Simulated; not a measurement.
# In4Ni4, a composed functional: a self-consistent calculation at fixed positions

Program: an electronic-structure code (development build), plane waves with its own PAW datasets. The cell is a known structure type with other elements put in, at an estimated volume. It was generated, and needn't be a real material.

## Input

Lengths are in Å, energies in eV and positions fractional. Keys for the starting density, mixing and convergence are left out.

```yaml
crystal:
  lattice:
    - [6.611663, 0.0, 0.0]
    - [0.0, 3.438792, 0.0]
    - [-0.35795, 0.0, 6.524986]
  atoms:
    - { symbol: In, position: [0.318, 0.25, 0.9211] }
    - { symbol: In, position: [0.682, 0.75, 0.0789] }
    - { symbol: Ni, position: [0.4737, 0.25, 0.3092] }
    - { symbol: Ni, position: [0.5263, 0.75, 0.6908] }
    - { symbol: Ni, position: [0.0076, 0.25, 0.1871] }
    - { symbol: Ni, position: [0.9924, 0.75, 0.8129] }
    - { symbol: In, position: [0.8215, 0.25, 0.5492] }
    - { symbol: In, position: [0.1785, 0.75, 0.4508] }
kpoints:
  mp_grid: { grid: [2, 4, 2], shift: [0, 0, 0] }
magnetization:
  spin_polarized: false
scf:
  occupations: { method: fermi_dirac, width: 0.0581 }
hamiltonian:
  pseudopotentials: { kind: paw }
  xc:
    exchange: hjs_pbesol
    correlation: pbesol
    exx: { coeff: 0.18, omega: 0.219 }
basis:
  ecutwfc: 420
```

## Result

The hybrid ran on the mesh above. Its free energy and density were then corrected to a 3×5×3 mesh, by adding the change that a PBEsol run showed between the two meshes.

- Free energy: -45411.2601 eV per cell, -5676.4075 eV per atom (its zero depends on the PAW datasets)
- Valence electrons: 124
- k-points at the start of the run: 12
- Spin: not polarised

Electrons near each atom are the smooth valence density's integral over a sphere (radii in Å: In 1.40, Ni 1.38). The spheres may overlap, only waves up to 11 Å⁻¹ are summed, and the values aren't ionic charges.

| Atom | Electrons |
|---|---|
| In 1 | 11.47 |
| In 2 | 11.47 |
| Ni 3 | 17.43 |
| Ni 4 | 17.43 |
| Ni 5 | 17.44 |
| Ni 6 | 17.44 |
| In 7 | 11.54 |
| In 8 | 11.54 |

Long-wave Fourier components of the smooth valence density, as the integral over the cell of the density times exp(-iG·r), in electrons:

| h k l | d, Å | Re | Im |
|---|---|---|---|
| 1 0 0 | 6.602 | 0.87 | 0.00 |
| 0 0 1 | 6.525 | -0.93 | 0.00 |
| 1 0 -1 | 4.773 | 11.1 | 0.00 |
| 1 0 1 | 4.519 | 4.94 | 0.00 |
| 2 0 0 | 3.301 | 34.6 | 0.00 |
| 0 0 2 | 3.263 | -19.0 | 0.00 |
| 1 1 0 | 3.050 | -5.96 | 0.00 |
| 1 -1 0 | 3.050 | 5.96 | 0.00 |
| 0 1 1 | 3.042 | -39.1 | 0.00 |
| 0 1 -1 | 3.042 | 39.1 | 0.00 |
| 2 0 -1 | 3.013 | 4.49 | 0.00 |
| 1 0 -2 | 2.991 | -18.8 | 0.00 |
| 2 0 1 | 2.882 | -1.73 | 0.00 |
| 1 0 2 | 2.863 | 23.0 | 0.00 |

This state isn't known to be the ground state. Spin polarisation was switched off, and a magnetic state may lie much lower.
